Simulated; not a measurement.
# Co4Sb4S4, PBE: a self-consistent calculation at fixed positions

Program: an electronic-structure code (development build), plane waves with its own PAW datasets. The cell is strained, with displaced atoms. It was generated, and needn't be a real material.

## Input

Lengths are in Å, energies in eV and positions fractional. Keys for the starting density, mixing and convergence are left out.

```yaml
crystal:
  lattice:
    - [4.965155, 0.023125, -0.046]
    - [-0.006288, 5.85069, 3.615843]
    - [-0.061829, -5.821032, 3.567739]
  atoms:
    - { symbol: Co, position: [0.243217, 0.982235, 0.993833] }
    - { symbol: Co, position: [0.272763, 0.431315, 0.474612] }
    - { symbol: Co, position: [0.732435, 0.492879, 0.999121] }
    - { symbol: Co, position: [0.698186, 0.988821, 0.489341] }
    - { symbol: Sb, position: [0.045379, 0.669671, 0.305905] }
    - { symbol: Sb, position: [0.011687, 0.218862, 0.802751] }
    - { symbol: Sb, position: [0.940551, 0.188607, 0.322357] }
    - { symbol: Sb, position: [0.965608, 0.699455, 0.834787] }
    - { symbol: S, position: [0.460088, 0.803429, 0.181883] }
    - { symbol: S, position: [0.472536, 0.340656, 0.684365] }
    - { symbol: S, position: [0.573083, 0.293043, 0.184483] }
    - { symbol: S, position: [0.543907, 0.801348, 0.691951] }
kpoints:
  mp_grid: { grid: [4, 3, 3], shift: [0.0, 0.5, 0.0] }
magnetization:
  spin_polarized: false
scf:
  occupations: { method: fermi_dirac }
  lower_state_search: "off"
hamiltonian:
  pseudopotentials: { kind: paw }
  xc: pbe
basis:
  ecutwfc: 420
```

## Result

- Free energy: -50052.0076 eV per cell, -4171.0006 eV per atom (its zero depends on the PAW datasets)
- Energy extrapolated to zero smearing: -50051.9399 eV per cell
- Valence electrons: 152
- k-points at the start of the run: 19
- Spin: not polarised

Electrons near each atom are the smooth valence density's integral over a sphere (radii in Å: Co 1.39, Sb 1.40, S 1.32). The spheres may overlap, only waves up to 11 Å⁻¹ are summed, and the values aren't ionic charges.

| Atom | Electrons |
|---|---|
| Co 1 | 17.03 |
| Co 2 | 17.32 |
| Co 3 | 17.36 |
| Co 4 | 17.01 |
| Sb 5 | 13.17 |
| Sb 6 | 13.25 |
| Sb 7 | 13.51 |
| Sb 8 | 13.31 |
| S 9 | 5.44 |
| S 10 | 5.58 |
| S 11 | 5.50 |
| S 12 | 5.33 |

Long-wave Fourier components of the smooth valence density, as its integral over the cell times exp(-iG·r), in electrons:

| h k l | d, Å | Re | Im |
|---|---|---|---|
| 0 1 0 | 6.140 | -2.31 | -5.05 |
| 0 0 1 | 6.094 | 1.15 | -3.10 |
| 0 1 -1 | 5.835 | -1.73 | 8.88 |
| 1 0 0 | 4.964 | 21.5 | 3.27 |
| 1 0 -1 | 3.889 | 7.45 | 0.08 |
| 1 -1 0 | 3.881 | -1.97 | 0.58 |
| 1 1 0 | 3.840 | -2.75 | -0.69 |
| 1 0 1 | 3.810 | 5.24 | 1.55 |
| 1 1 -1 | 3.799 | 2.59 | -44.4 |
| 1 -1 1 | 3.764 | 0.73 | -45.4 |
| 0 1 1 | 3.591 | -2.34 | 9.38 |
| 0 2 -1 | 3.433 | 6.75 | -1.77 |
| 0 1 -2 | 3.409 | 2.14 | 0.63 |
| 0 2 0 | 3.070 | 11.7 | -0.12 |

This state isn't known to be the ground state.
